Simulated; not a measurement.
# GaHGeCa, BLYP: a self-consistent calculation at fixed positions

Program: an electronic-structure code (development build), plane waves with its own PAW datasets. The cell matches entry 4124018 of the Crystallography Open Database, at 0.994 times its volume per atom.

## Input

Lengths are in Å, energies in eV and positions fractional. Keys for the starting density, mixing and convergence are left out.

```yaml
crystal:
  lattice:
    - [2.070951, 3.586987, 0.0]
    - [-2.070951, 3.586987, 0.0]
    - [0.0, 0.0, 4.789095]
  atoms:
    - { symbol: Ga, position: [0.6667, 0.6666, 0.5652] }
    - { symbol: H, position: [0.6667, 0.6666, 0.9293] }
    - { symbol: Ge, position: [0.3333, 0.3334, 0.4243] }
    - { symbol: Ca, position: [0.0, 0.0, 0.0] }
kpoints:
  mp_grid: { grid: [5, 5, 4], shift: [0.0, 0.0, 0.5] }
magnetization:
  spin_polarized: false
scf:
  occupations: { method: fermi_dirac }
  lower_state_search: "off"
hamiltonian:
  pseudopotentials: { kind: paw }
  xc: blyp
basis:
  ecutwfc: 420
```

## Result

- Free energy: -9938.2194 eV per cell, -2484.5548 eV per atom (its zero depends on the PAW datasets)
- Energy extrapolated to zero smearing: -9938.2182 eV per cell
- Valence electrons: 38
- k-points at the start of the run: 30
- Spin: not polarised

Electrons near each atom are the smooth valence density's integral over a sphere (radii in Å: Ga 1.40, H 0.66, Ge 1.40, Ca 1.40). The spheres may overlap, only waves up to 11 Å⁻¹ are summed, and the values aren't ionic charges.

| Atom | Electrons |
|---|---|
| Ga 1 | 12.28 |
| H 2 | 0.68 |
| Ge 3 | 13.13 |
| Ca 4 | 8.48 |

Long-wave Fourier components of the smooth valence density, as its integral over the cell times exp(-iG·r), in electrons:

| h k l | d, Å | Re | Im |
|---|---|---|---|
| 0 0 1 | 4.789 | -12.4 | -0.71 |
| 0 1 0 | 3.587 | -4.41 | 0.01 |
| 1 1 0 | 3.587 | -4.39 | -0.01 |
| 1 0 0 | 3.587 | -4.39 | 0.01 |
| 0 1 1 | 2.871 | 6.24 | 1.05 |
| 0 1 -1 | 2.871 | 20.5 | 0.52 |
| 1 0 1 | 2.871 | 6.23 | 1.05 |
| 1 0 -1 | 2.871 | 20.5 | 0.52 |
| 1 1 1 | 2.871 | 20.5 | -0.52 |
| 1 1 -1 | 2.871 | 6.23 | -1.05 |
| 0 0 2 | 2.394 | 15.2 | 1.44 |
| 1 2 0 | 2.071 | 18.8 | 0.00 |
| 1 -1 0 | 2.071 | 18.8 | 0.00 |
| 2 1 0 | 2.071 | 18.8 | 0.00 |

This state isn't known to be the ground state.
